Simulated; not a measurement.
# Li2TeP2, PBEsol: a self-consistent calculation at fixed positions

Program: an electronic-structure code (development build), plane waves with its own PAW datasets. The cell is disordered. It was generated, and needn't be a real material.

## Input

Lengths are in Å, energies in eV and positions fractional. Keys for the starting density, mixing and convergence are left out.

```yaml
crystal:
  lattice:
    - [5.803131, -0.472007, 0.640823]
    - [0.047806, 6.330417, -0.911438]
    - [-1.244071, 1.094345, 5.94072]
  atoms:
    - { symbol: Li, position: [0.940539, 0.863305, 0.598681] }
    - { symbol: Li, position: [0.133524, 0.375641, 0.900697] }
    - { symbol: Te, position: [0.495597, 0.915901, 0.980538] }
    - { symbol: P, position: [0.391128, 0.5957, 0.452247] }
    - { symbol: P, position: [0.850112, 0.360429, 0.36623] }
kpoints:
  mp_grid: { grid: [3, 3, 3], shift: [0.5, 0.0, 0.0] }
magnetization:
  spin_polarized: false
scf:
  occupations: { method: fermi_dirac }
  lower_state_search: "off"
hamiltonian:
  pseudopotentials: { kind: paw }
  xc: pbesol
basis:
  ecutwfc: 420
```

## Result

- Free energy: -8782.2764 eV per cell, -1756.4553 eV per atom (its zero depends on the PAW datasets)
- Energy extrapolated to zero smearing: -8782.1994 eV per cell
- Valence electrons: 32
- k-points at the start of the run: 14
- Spin: not polarised

Electrons near each atom are the smooth valence density's integral over a sphere (radii in Å: Li 1.40, Te 1.40, P 1.39). The spheres may overlap, only waves up to 11 Å⁻¹ are summed, and the values aren't ionic charges.

| Atom | Electrons |
|---|---|
| Li 1 | 2.13 |
| Li 2 | 2.13 |
| Te 3 | 13.85 |
| P 4 | 3.70 |
| P 5 | 3.77 |

Long-wave Fourier components of the smooth valence density, as its integral over the cell times exp(-iG·r), in electrons:

| h k l | d, Å | Re | Im |
|---|---|---|---|
| 0 1 0 | 6.369 | 6.12 | 6.34 |
| 0 0 1 | 6.128 | 7.39 | 0.31 |
| 1 0 0 | 5.802 | -10.6 | -0.51 |
| 1 -1 0 | 4.482 | -11.1 | 9.68 |
| 0 1 1 | 4.478 | 9.94 | 7.17 |
| 1 0 -1 | 4.456 | -13.3 | -1.71 |
| 0 1 -1 | 4.356 | 13.8 | 0.25 |
| 1 1 0 | 4.119 | -7.82 | -6.80 |
| 1 0 1 | 4.007 | -9.33 | -2.13 |
| 1 -1 -1 | 3.806 | -9.21 | 3.81 |
| 1 1 -1 | 3.513 | -11.4 | -2.77 |
| 1 -1 1 | 3.455 | -10.1 | 6.50 |
| 1 1 1 | 3.331 | -14.5 | -8.15 |
| 0 2 0 | 3.184 | 4.86 | 12.2 |

This state isn't known to be the ground state.
